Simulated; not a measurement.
# CsHgCl3, BLYP: a self-consistent calculation at fixed positions

Program: an electronic-structure code (development build), plane waves with its own PAW datasets. The cell is a known structure type with other elements put in, then strained and with its atoms displaced. It was generated, and needn't be a real material.

## Input

Lengths are in Å, energies in eV and positions fractional. Keys for the starting density, mixing and convergence are left out.

```yaml
crystal:
  lattice:
    - [5.459779, -0.021608, -0.001543]
    - [-0.021608, 5.732486, -0.089646]
    - [-0.001543, -0.089646, 5.59168]
  atoms:
    - { symbol: Cs, position: [0.951022, 0.007576, 0.032045] }
    - { symbol: Hg, position: [0.497145, 0.535921, 0.508415] }
    - { symbol: Cl, position: [0.981609, 0.525453, 0.507347] }
    - { symbol: Cl, position: [0.478824, 0.954873, 0.506193] }
    - { symbol: Cl, position: [0.551706, 0.482823, 0.998429] }
kpoints:
  mp_grid: { grid: [4, 3, 3], shift: [0.0, 0.0, 0.5] }
magnetization:
  spin_polarized: false
scf:
  occupations: { method: fermi_dirac }
  lower_state_search: "off"
hamiltonian:
  pseudopotentials: { kind: paw }
  xc: blyp
basis:
  ecutwfc: 420
```

## Result

- Free energy: -22789.6817 eV per cell, -4557.9363 eV per atom (its zero depends on the PAW datasets)
- Energy extrapolated to zero smearing: -22789.6790 eV per cell
- Valence electrons: 50
- k-points at the start of the run: 19
- Spin: not polarised

Electrons near each atom are the smooth valence density's integral over a sphere (radii in Å: Cs 1.40, Hg 1.40, Cl 1.28). The spheres may overlap, only waves up to 11 Å⁻¹ are summed, and the values aren't ionic charges.

| Atom | Electrons |
|---|---|
| Cs 1 | 6.66 |
| Hg 2 | 18.40 |
| Cl 3 | 6.16 |
| Cl 4 | 6.21 |
| Cl 5 | 6.15 |

Long-wave Fourier components of the smooth valence density, as its integral over the cell times exp(-iG·r), in electrons:

| h k l | d, Å | Re | Im |
|---|---|---|---|
| 0 1 0 | 5.730 | -16.4 | 5.50 |
| 0 0 1 | 5.590 | -16.7 | 0.21 |
| 1 0 0 | 5.460 | -16.5 | 3.31 |
| 0 1 -1 | 4.066 | 14.8 | -4.47 |
| 1 -1 0 | 3.968 | 13.8 | 2.63 |
| 0 1 1 | 3.939 | 14.0 | -7.92 |
| 1 1 0 | 3.938 | 14.5 | -4.64 |
| 1 0 -1 | 3.907 | 14.2 | 4.87 |
| 1 0 1 | 3.904 | 14.7 | 1.55 |
| 1 -1 1 | 3.269 | 1.75 | -3.47 |
| 1 1 -1 | 3.253 | 1.30 | 4.47 |
| 1 -1 -1 | 3.204 | 1.30 | -2.92 |
| 1 1 1 | 3.186 | 1.83 | 3.86 |
| 0 2 0 | 2.865 | 22.6 | -4.01 |

This state isn't known to be the ground state.
